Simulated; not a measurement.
# Bi2IO4LuPd3Tm, PBE: a self-consistent calculation at fixed positions

Program: an electronic-structure code (development build), plane waves with its own PAW datasets. The cell is a stack of two films. It was generated, and needn't be a real material.

## Input

Lengths are in Å, energies in eV and positions fractional. Keys for the starting density, mixing and convergence are left out.

```yaml
crystal:
  lattice:
    - [3.901402, -0.017752, -0.064067]
    - [0.017752, -3.919696, -0.005704]
    - [-0.227537, 0.020259, 13.571723]
  atoms:
    - { symbol: Bi, position: [0.150662, 0.554419, 0.079216] }
    - { symbol: Bi, position: [0.164116, 0.558279, 0.410043] }
    - { symbol: I, position: [0.651055, 0.065053, 0.576375] }
    - { symbol: O, position: [0.651325, 0.557773, 0.154448] }
    - { symbol: O, position: [0.158086, 0.040079, 0.160342] }
    - { symbol: O, position: [0.657561, 0.548473, 0.337156] }
    - { symbol: O, position: [0.160076, 0.046922, 0.340265] }
    - { symbol: Lu, position: [0.671996, 0.055137, 0.243795] }
    - { symbol: Pd, position: [0.416868, 0.555737, 0.734204] }
    - { symbol: Pd, position: [0.925535, 0.057247, 0.734678] }
    - { symbol: Pd, position: [0.442931, 0.047931, 0.883919] }
    - { symbol: Tm, position: [0.931051, 0.566629, 0.878151] }
kpoints:
  mp_grid: { grid: [5, 5, 2], shift: [0.5, 0.0, 0.0] }
magnetization:
  spin_polarized: false
scf:
  occupations: { method: fermi_dirac }
  lower_state_search: "off"
hamiltonian:
  pseudopotentials: { kind: paw }
  xc: pbe
basis:
  ecutwfc: 420
```

## Result

- Free energy: -83141.5501 eV per cell, -6928.4625 eV per atom (its zero depends on the PAW datasets)
- Energy extrapolated to zero smearing: -83141.3168 eV per cell
- Valence electrons: 173
- k-points at the start of the run: 26
- Spin: not polarised

Electrons near each atom are the smooth valence density's integral over a sphere (radii in Å: Bi 1.40, I 1.40, O 0.95, Lu 1.40, Pd 1.40, Tm 1.40). The spheres may overlap, only waves up to 11 Å⁻¹ are summed, and the values aren't ionic charges.

| Atom | Electrons |
|---|---|
| Bi 1 | 12.88 |
| Bi 2 | 12.87 |
| I 3 | 15.25 |
| O 4 | 5.73 |
| O 5 | 5.73 |
| O 6 | 5.74 |
| O 7 | 5.75 |
| Lu 8 | 23.08 |
| Pd 9 | 17.34 |
| Pd 10 | 17.58 |
| Pd 11 | 17.39 |
| Tm 12 | 21.21 |

Long-wave Fourier components of the smooth valence density, as its integral over the cell times exp(-iG·r), in electrons:

| h k l | d, Å | Re | Im |
|---|---|---|---|
| 0 0 1 | 13.566 | 12.9 | 11.0 |
| 0 0 2 | 6.783 | -40.7 | 17.4 |
| 0 0 3 | 4.522 | -14.5 | 7.18 |
| 0 1 0 | 3.920 | 8.12 | -1.01 |
| 1 0 0 | 3.900 | -2.04 | 12.6 |
| 1 0 -1 | 3.781 | 5.55 | -9.62 |
| 0 1 -1 | 3.768 | -8.74 | 13.3 |
| 0 1 1 | 3.763 | -14.2 | -0.48 |
| 1 0 1 | 3.715 | 11.4 | -1.97 |
| 1 0 -2 | 3.430 | 1.78 | -27.2 |
| 0 1 -2 | 3.398 | -11.9 | 19.8 |
| 0 0 4 | 3.392 | -12.9 | 4.25 |
| 0 1 2 | 3.390 | -26.0 | -6.90 |
| 1 0 2 | 3.333 | 15.4 | -8.22 |

This state isn't known to be the ground state.
